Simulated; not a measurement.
# Pr4Pd2C4O2, r2SCAN: a self-consistent calculation at fixed positions

Program: an electronic-structure code (development build), plane waves with its own PAW datasets. The cell is a known structure type with other elements put in, at an estimated volume. It was generated, and needn't be a real material.

## Input

Lengths are in Å, energies in eV and positions fractional. Keys for the starting density, mixing and convergence are left out.

```yaml
crystal:
  lattice:
    - [0.0, 3.924083, 0.0]
    - [6.978086, -1.962041, 0.0]
    - [-0.945856, 1.962041, -6.968702]
  atoms:
    - { symbol: Pr, position: [0.13209, 0.95247, 0.68829] }
    - { symbol: Pr, position: [0.86791, 0.04753, 0.31171] }
    - { symbol: Pr, position: [0.17322, 0.61468, 0.26824] }
    - { symbol: Pr, position: [0.82678, 0.38532, 0.73176] }
    - { symbol: Pd, position: [0.4117, 0.69816, 0.87476] }
    - { symbol: Pd, position: [0.5883, 0.30184, 0.12524] }
    - { symbol: C, position: [0.1487, 0.2689, 0.9715] }
    - { symbol: C, position: [0.8513, 0.7311, 0.0285] }
    - { symbol: C, position: [0.5495, 0.646, 0.547] }
    - { symbol: C, position: [0.4505, 0.354, 0.453] }
    - { symbol: O, position: [0.277, 0.9241, 0.3701] }
    - { symbol: O, position: [0.723, 0.0759, 0.6299] }
kpoints:
  mp_grid: { grid: [5, 3, 3], shift: [0.0, 0.5, 0.5] }
magnetization:
  spin_polarized: false
scf:
  occupations: { method: fermi_dirac }
  lower_state_search: standard
hamiltonian:
  pseudopotentials: { kind: paw }
  xc: r2scan
basis:
  ecutwfc: 500
```

## Result

- Free energy: -43908.9977 eV per cell, -3659.0831 eV per atom (its zero depends on the PAW datasets)
- Energy extrapolated to zero smearing: -43908.5064 eV per cell
- Valence electrons: 116
- k-points at the start of the run: 23
- Spin: not polarised

Electrons near each atom are the smooth valence density's integral over a sphere (radii in Å: Pr 1.40, Pd 1.40, C 1.06, O 0.95). The spheres may overlap, only waves up to 11 Å⁻¹ are summed, and the values aren't ionic charges.

| Atom | Electrons |
|---|---|
| Pr 1 | 10.57 |
| Pr 2 | 10.57 |
| Pr 3 | 10.47 |
| Pr 4 | 10.47 |
| Pd 5 | 17.45 |
| Pd 6 | 17.45 |
| C 7 | 3.45 |
| C 8 | 3.45 |
| C 9 | 3.39 |
| C 10 | 3.39 |
| O 11 | 5.86 |
| O 12 | 5.86 |

Long-wave Fourier components of the smooth valence density, as its integral over the cell times exp(-iG·r), in electrons:

| h k l | d, Å | Re | Im |
|---|---|---|---|
| 0 0 1 | 6.969 | 5.08 | 0.00 |
| 0 1 0 | 6.915 | -1.36 | 0.00 |
| 0 1 -1 | 5.276 | -5.61 | 0.00 |
| 0 1 1 | 4.608 | -24.9 | 0.00 |
| 1 0 0 | 3.678 | -10.1 | 0.00 |
| 1 -1 1 | 3.678 | -10.1 | 0.00 |
| 1 0 1 | 3.611 | -10.3 | 0.00 |
| 1 -1 0 | 3.611 | -10.3 | 0.00 |
| 0 0 2 | 3.484 | -13.8 | 0.00 |
| 0 2 0 | 3.457 | -8.94 | 0.00 |
| 0 1 -2 | 3.295 | 20.1 | 0.00 |
| 0 2 -1 | 3.278 | -23.9 | 0.00 |
| 1 0 -1 | 2.984 | -9.76 | 0.00 |
| 1 -1 2 | 2.984 | -9.76 | 0.00 |

This state isn't known to be the ground state.
